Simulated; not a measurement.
# Lu2As2O8, PBE: a self-consistent calculation at fixed positions

Program: an electronic-structure code (development build), plane waves with its own PAW datasets. The cell matches entry 9011135 of the Crystallography Open Database, at 0.996 times its volume per atom.

## Input

Lengths are in Å, energies in eV and positions fractional. Keys for the starting density, mixing and convergence are left out.

```yaml
crystal:
  lattice:
    - [-3.469736, 3.469736, 3.109231]
    - [3.469736, -3.469736, 3.109231]
    - [3.469736, 3.469736, -3.109231]
  atoms:
    - { symbol: Lu, position: [0.875, 0.125, 0.75] }
    - { symbol: Lu, position: [0.125, 0.875, 0.25] }
    - { symbol: As, position: [0.625, 0.375, 0.25] }
    - { symbol: As, position: [0.375, 0.625, 0.75] }
    - { symbol: O, position: [0.6322, 0.1989, 0.4333] }
    - { symbol: O, position: [0.1989, 0.2656, 0.5667] }
    - { symbol: O, position: [0.2656, 0.1989, 0.0667] }
    - { symbol: O, position: [0.1989, 0.6322, 0.9333] }
    - { symbol: O, position: [0.3678, 0.8011, 0.5667] }
    - { symbol: O, position: [0.8011, 0.3678, 0.0667] }
    - { symbol: O, position: [0.7344, 0.8011, 0.9333] }
    - { symbol: O, position: [0.8011, 0.7344, 0.4333] }
kpoints:
  mp_grid: { grid: [4, 4, 4], shift: [0.5, 0.5, 0.5] }
magnetization:
  spin_polarized: false
scf:
  occupations: { method: fermi_dirac }
  lower_state_search: "off"
hamiltonian:
  pseudopotentials: { kind: paw }
  xc: pbe
basis:
  ecutwfc: 420
```

## Result

- Free energy: -43724.5203 eV per cell, -3643.7100 eV per atom (its zero depends on the PAW datasets)
- Energy extrapolated to zero smearing: -43724.5203 eV per cell
- Valence electrons: 128
- k-points at the start of the run: 11
- Spin: not polarised

Electrons near each atom are the smooth valence density's integral over a sphere (radii in Å: Lu 1.40, As 1.40, O 0.95). The spheres may overlap, only waves up to 11 Å⁻¹ are summed, and the values aren't ionic charges.

| Atom | Electrons |
|---|---|
| Lu 1 | 22.97 |
| Lu 2 | 22.97 |
| As 3 | 16.99 |
| As 4 | 16.99 |
| O 5 | 5.84 |
| O 6 | 5.84 |
| O 7 | 5.84 |
| O 8 | 5.84 |
| O 9 | 5.84 |
| O 10 | 5.84 |
| O 11 | 5.84 |
| O 12 | 5.84 |

Long-wave Fourier components of the smooth valence density, as its integral over the cell times exp(-iG·r), in electrons:

| h k l | d, Å | Re | Im |
|---|---|---|---|
| 0 1 0 | 4.631 | 10.7 | 0.00 |
| 0 1 -1 | 4.631 | -10.7 | 0.00 |
| 1 0 0 | 4.631 | 10.7 | 0.00 |
| 1 0 -1 | 4.631 | 10.7 | 0.00 |
| 1 -1 1 | 3.470 | -64.6 | 0.00 |
| 1 -1 -1 | 3.470 | 64.6 | 0.00 |
| 0 1 1 | 2.777 | -0.15 | 0.00 |
| 0 1 -2 | 2.777 | 0.15 | 0.00 |
| 1 0 1 | 2.777 | 0.15 | 0.00 |
| 1 0 -2 | 2.777 | 0.15 | 0.00 |
| 1 -2 0 | 2.777 | 0.15 | 0.00 |
| 1 -2 1 | 2.777 | 0.15 | 0.00 |
| 2 -1 0 | 2.777 | 0.15 | 0.00 |
| 2 -1 -1 | 2.777 | -0.15 | 0.00 |

This state isn't known to be the ground state.
